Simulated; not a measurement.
# IrLuBa2O6, r2SCAN: a self-consistent calculation at fixed positions

Program: an electronic-structure code (development build), plane waves with its own PAW datasets. The cell is a known structure type with other elements put in, at an estimated volume. It was generated, and needn't be a real material.

## Input

Lengths are in Å, energies in eV and positions fractional. Keys for the starting density, mixing and convergence are left out.

```yaml
crystal:
  lattice:
    - [0.0, 4.12160964, 4.12160964]
    - [4.12160964, 0.0, 4.12160964]
    - [4.12160964, 4.12160964, 0.0]
  atoms:
    - { symbol: Ir, position: [0.0, 0.0, 0.0], spin: 4.0 }
    - { symbol: Lu, position: [0.5, 0.5, 0.5] }
    - { symbol: Ba, position: [0.25, 0.25, 0.25] }
    - { symbol: Ba, position: [0.75, 0.75, 0.75] }
    - { symbol: O, position: [0.766886022, 0.233113978, 0.233113978] }
    - { symbol: O, position: [0.233113978, 0.766886022, 0.766886022] }
    - { symbol: O, position: [0.233113978, 0.766886022, 0.233113978] }
    - { symbol: O, position: [0.766886022, 0.233113978, 0.766886022] }
    - { symbol: O, position: [0.233113978, 0.233113978, 0.766886022] }
    - { symbol: O, position: [0.766886022, 0.766886022, 0.233113978] }
kpoints:
  mp_grid: { grid: [4, 4, 4], shift: [0.0, 0.0, 0.0] }
magnetization:
  spin_polarized: true
scf:
  occupations: { method: fermi_dirac, width: 0.0341 }
hamiltonian:
  pseudopotentials: { kind: paw }
  xc: r2scan
basis:
  ecutwfc: 500
```

## Result

- Free energy: -42043.4183 eV per cell, -4204.3418 eV per atom (its zero depends on the PAW datasets)
- Energy extrapolated to zero smearing: -42043.4106 eV per cell
- Valence electrons: 98
- k-points at the start of the run: 8
- Spin: collinear
- Total spin moment of the cell: about 2.0 μB

Electrons near each atom are the smooth valence density's integral over a sphere (radii in Å: Ir 1.40, Lu 1.40, Ba 1.40, O 0.95). The spheres may overlap, only waves up to 11 Å⁻¹ are summed, and the values aren't ionic charges. The spin moments are the program's own, from other spheres that don't overlap.

| Atom | Electrons | Spin moment, μB |
|---|---|---|
| Ir 1 | 17.01 | 0.82 |
| Lu 2 | 23.20 | 0.00 |
| Ba 3 | 7.38 | 0.01 |
| Ba 4 | 7.38 | 0.01 |
| O 5 | 5.77 | 0.12 |
| O 6 | 5.77 | 0.12 |
| O 7 | 5.77 | 0.12 |
| O 8 | 5.77 | 0.12 |
| O 9 | 5.77 | 0.12 |
| O 10 | 5.77 | 0.12 |

Long-wave Fourier components of the smooth valence density, as its integral over the cell times exp(-iG·r), in electrons:

| h k l | d, Å | Re | Im |
|---|---|---|---|
| 0 0 1 | 4.759 | -4.27 | 0.00 |
| 0 1 0 | 4.759 | -4.27 | 0.00 |
| 1 0 0 | 4.759 | -4.27 | 0.00 |
| 1 1 1 | 4.759 | -4.27 | 0.00 |
| 0 1 1 | 4.122 | 32.2 | 0.00 |
| 1 0 1 | 4.122 | 32.2 | 0.00 |
| 1 1 0 | 4.122 | 32.2 | 0.00 |
| 0 1 -1 | 2.914 | 24.3 | 0.00 |
| 1 0 -1 | 2.914 | 24.3 | 0.00 |
| 1 1 2 | 2.914 | 24.3 | 0.00 |
| 1 2 1 | 2.914 | 24.3 | 0.00 |
| 1 -1 0 | 2.914 | 24.3 | 0.00 |
| 2 1 1 | 2.914 | 24.3 | 0.00 |
| 0 1 2 | 2.485 | -8.12 | 0.00 |

This state isn't known to be the ground state.
